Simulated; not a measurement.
# Y2Pd4Sn2, PBE: a self-consistent calculation at fixed positions

Program: an electronic-structure code (development build), plane waves with its own PAW datasets. The cell is strained, with displaced atoms. It was generated, and needn't be a real material.

## Input

Lengths are in Å, energies in eV and positions fractional. Keys for the starting density, mixing and convergence are left out.

```yaml
crystal:
  lattice:
    - [-6.94688, 3.347341, 3.321797]
    - [3.533035, 0.008721, 3.432265]
    - [3.547226, 3.500384, -0.00547]
  atoms:
    - { symbol: "Y", position: [0.244478, 0.743105, 0.741202] }
    - { symbol: "Y", position: [0.750398, 0.254293, 0.261986] }
    - { symbol: Pd, position: [0.130526, 0.372097, 0.376043] }
    - { symbol: Pd, position: [0.628038, 0.876806, 0.880918] }
    - { symbol: Pd, position: [0.361411, 0.117401, 0.130824] }
    - { symbol: Pd, position: [0.884581, 0.609169, 0.623083] }
    - { symbol: Sn, position: [0.003675, 0.019778, 0.002448] }
    - { symbol: Sn, position: [0.495478, 0.498697, 0.511005] }
kpoints:
  mp_grid: { grid: [3, 4, 4], shift: [0.0, 0.5, 0.5] }
magnetization:
  spin_polarized: false
scf:
  occupations: { method: fermi_dirac }
  lower_state_search: "off"
hamiltonian:
  pseudopotentials: { kind: paw }
  xc: pbe
basis:
  ecutwfc: 420
```

## Result

- Free energy: -47643.9363 eV per cell, -5955.4920 eV per atom (its zero depends on the PAW datasets)
- Energy extrapolated to zero smearing: -47643.8745 eV per cell
- Valence electrons: 122
- k-points at the start of the run: 24
- Spin: not polarised

Electrons near each atom are the smooth valence density's integral over a sphere (radii in Å: Y 1.40, Pd 1.40, Sn 1.40). The spheres may overlap, only waves up to 11 Å⁻¹ are summed, and the values aren't ionic charges.

| Atom | Electrons |
|---|---|
| Y 1 | 8.91 |
| Y 2 | 8.85 |
| Pd 3 | 17.26 |
| Pd 4 | 17.23 |
| Pd 5 | 17.25 |
| Pd 6 | 17.26 |
| Sn 7 | 12.25 |
| Sn 8 | 12.20 |

Long-wave Fourier components of the smooth valence density, as the integral over the cell of the density times exp(-iG·r), in electrons:

| h k l | d, Å | Re | Im |
|---|---|---|---|
| 1 0 0 | 7.832 | 1.92 | -2.55 |
| 1 -1 -1 | 4.250 | 3.03 | 3.48 |
| 0 0 1 | 4.213 | -1.12 | -0.22 |
| 0 1 0 | 4.153 | -0.77 | -2.19 |
| 1 0 -1 | 4.026 | 7.06 | 0.67 |
| 0 1 1 | 4.017 | 8.44 | -1.91 |
| 1 -1 0 | 4.006 | 5.35 | 1.27 |
| 2 0 0 | 3.916 | 4.04 | -0.60 |
| 2 -1 -1 | 3.506 | -21.0 | 4.23 |
| 1 0 1 | 3.459 | -21.3 | 0.61 |
| 1 1 0 | 3.405 | -21.2 | -2.31 |
| 2 -1 0 | 3.174 | -2.65 | -3.11 |
| 2 0 -1 | 3.168 | -1.93 | -4.89 |
| 1 1 1 | 3.144 | -2.16 | -1.11 |

This state isn't known to be the ground state.
